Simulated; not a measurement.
# EuGe, a composed functional: a self-consistent calculation at fixed positions

Program: an electronic-structure code (development build), plane waves with its own PAW datasets. The cell is a known structure type with other elements put in, at an estimated volume. It was generated, and needn't be a real material.

## Input

Lengths are in Å, energies in eV and positions fractional. Keys for the starting density, mixing and convergence are left out.

```yaml
crystal:
  lattice:
    - [0.0, 2.97764224, 2.97764224]
    - [2.97764224, 0.0, 2.97764224]
    - [2.97764224, 2.97764224, 0.0]
  atoms:
    - { symbol: Eu, position: [0.0, 0.0, 0.0], spin: 7.0 }
    - { symbol: Ge, position: [0.5, 0.5, 0.5], spin: 0.0 }
kpoints:
  mp_grid: { grid: [3, 3, 3], shift: [0, 0, 0] }
magnetization:
  spin_polarized: true
scf:
  occupations: { method: fermi_dirac }
hamiltonian:
  pseudopotentials: { kind: paw }
  xc: { preset: r2scan0, exx: 0.301 }
basis:
  ecutwfc: 500
```

## Result

The hybrid ran on the mesh above. Its free energy and density were then corrected to a 5×5×5 mesh, by adding the change that an r2SCAN run showed between the two meshes.

- Free energy: -13079.3435 eV per cell, -6539.6718 eV per atom (its zero depends on the PAW datasets)
- Valence electrons: 31
- Spin: collinear
- Total spin moment of the cell: about 7.6 μB

Electrons near each atom are the smooth valence density's integral over a sphere (radii in Å: Eu 1.40, Ge 1.40). The spheres may overlap, only waves up to 11 Å⁻¹ are summed, and the values aren't ionic charges. The spin moments are the program's own, from other spheres that don't overlap.

| Atom | Electrons | Spin moment, μB |
|---|---|---|
| Eu 1 | 14.91 | 6.95 |
| Ge 2 | 12.97 | 0.47 |

Long-wave Fourier components of the smooth valence density, as its integral over the cell times exp(-iG·r), in electrons:

| h k l | d, Å | Re | Im |
|---|---|---|---|
| 0 0 1 | 3.438 | 0.49 | 0.00 |
| 0 1 0 | 3.438 | 0.44 | 0.00 |
| 1 0 0 | 3.438 | 0.49 | 0.00 |
| 1 1 1 | 3.438 | 0.44 | 0.00 |
| 0 1 1 | 2.978 | 19.3 | 0.00 |
| 1 0 1 | 2.978 | 19.3 | 0.00 |
| 1 1 0 | 2.978 | 19.3 | 0.00 |
| 0 1 -1 | 2.106 | 14.2 | 0.00 |
| 1 0 -1 | 2.106 | 14.1 | 0.00 |
| 1 1 2 | 2.106 | 14.2 | 0.00 |
| 1 2 1 | 2.106 | 14.2 | 0.00 |
| 1 -1 0 | 2.106 | 14.2 | 0.00 |
| 2 1 1 | 2.106 | 14.2 | 0.00 |
| 0 1 2 | 1.796 | -1.61 | 0.00 |

A later search on this cell and these settings reached a lower state, so the state above isn't the ground state.
